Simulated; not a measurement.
# K4Zn4As4, a composed functional: a self-consistent calculation at fixed positions

Program: an electronic-structure code (development build), plane waves with its own PAW datasets. The cell is strained, with displaced atoms. It was generated, and needn't be a real material.

## Input

Lengths are in Å, energies in eV and positions fractional. Keys for the starting density, mixing and convergence are left out.

```yaml
crystal:
  lattice:
    - [6.166294, 3.658504, 0.032813]
    - [-2.104545, 3.743571, 0.085358]
    - [-0.063564, 0.201763, 10.287323]
  atoms:
    - { symbol: K, position: [0.986482, 0.984411, 0.996967] }
    - { symbol: K, position: [0.478525, 0.516053, 0.989763] }
    - { symbol: K, position: [0.985452, 0.003294, 0.517153] }
    - { symbol: K, position: [0.505991, 0.508664, 0.49471] }
    - { symbol: Zn, position: [0.167706, 0.480777, 0.763352] }
    - { symbol: Zn, position: [0.668786, 0.01403, 0.750809] }
    - { symbol: Zn, position: [0.310548, 0.958967, 0.250955] }
    - { symbol: Zn, position: [0.846785, 0.496521, 0.242813] }
    - { symbol: As, position: [0.155323, 0.522344, 0.25898] }
    - { symbol: As, position: [0.656444, 0.045827, 0.229229] }
    - { symbol: As, position: [0.323115, 0.963829, 0.743079] }
    - { symbol: As, position: [0.821854, 0.502987, 0.757767] }
kpoints:
  mp_grid: { grid: [3, 4, 2], shift: [0.5, 0.5, 0.5] }
magnetization:
  spin_polarized: false
scf:
  occupations: { method: fermi_dirac }
  lower_state_search: "off"
hamiltonian:
  pseudopotentials: { kind: paw }
  xc:
    exchange: { pbe: { weight: 1.0, kappa: 1.006, mu: 0.123 } }
    correlation: { pbe: { weight: 1.0, beta: 0.0405 } }
basis:
  ecutwfc: 420
```

## Result

- Free energy: -38470.2142 eV per cell, -3205.8512 eV per atom (its zero depends on the PAW datasets)
- Energy extrapolated to zero smearing: -38470.2127 eV per cell
- Valence electrons: 144
- k-points at the start of the run: 12
- Spin: not polarised

Electrons near each atom are the smooth valence density's integral over a sphere (radii in Å: K 1.40, Zn 1.40, As 1.40). The spheres may overlap, only waves up to 11 Å⁻¹ are summed, and the values aren't ionic charges.

| Atom | Electrons |
|---|---|
| K 1 | 7.84 |
| K 2 | 7.85 |
| K 3 | 7.85 |
| K 4 | 7.83 |
| Zn 5 | 11.35 |
| Zn 6 | 11.35 |
| Zn 7 | 11.39 |
| Zn 8 | 11.42 |
| As 9 | 14.32 |
| As 10 | 14.06 |
| As 11 | 14.14 |
| As 12 | 14.17 |

Long-wave Fourier components of the smooth valence density, as the integral over the cell of the density times exp(-iG·r), in electrons:

| h k l | d, Å | Re | Im |
|---|---|---|---|
| 0 0 1 | 10.281 | 2.68 | 1.37 |
| 1 0 0 | 7.168 | 2.26 | -0.40 |
| 1 0 1 | 5.903 | -1.31 | 0.05 |
| 1 0 -1 | 5.857 | 1.22 | 3.23 |
| 0 0 2 | 5.141 | -64.9 | -0.59 |
| 0 1 0 | 4.291 | -0.98 | 2.98 |
| 1 0 2 | 4.194 | 1.92 | 2.95 |
| 1 0 -2 | 4.161 | -6.25 | 0.30 |
| 0 1 1 | 4.017 | -0.50 | 1.39 |
| 0 1 -1 | 3.905 | 0.20 | -0.85 |
| 1 1 0 | 3.720 | -8.24 | 0.03 |
| 1 -1 0 | 3.645 | -24.7 | -0.11 |
| 2 0 0 | 3.584 | -18.7 | -0.68 |
| 1 1 1 | 3.542 | 8.19 | 1.01 |

This state isn't known to be the ground state.
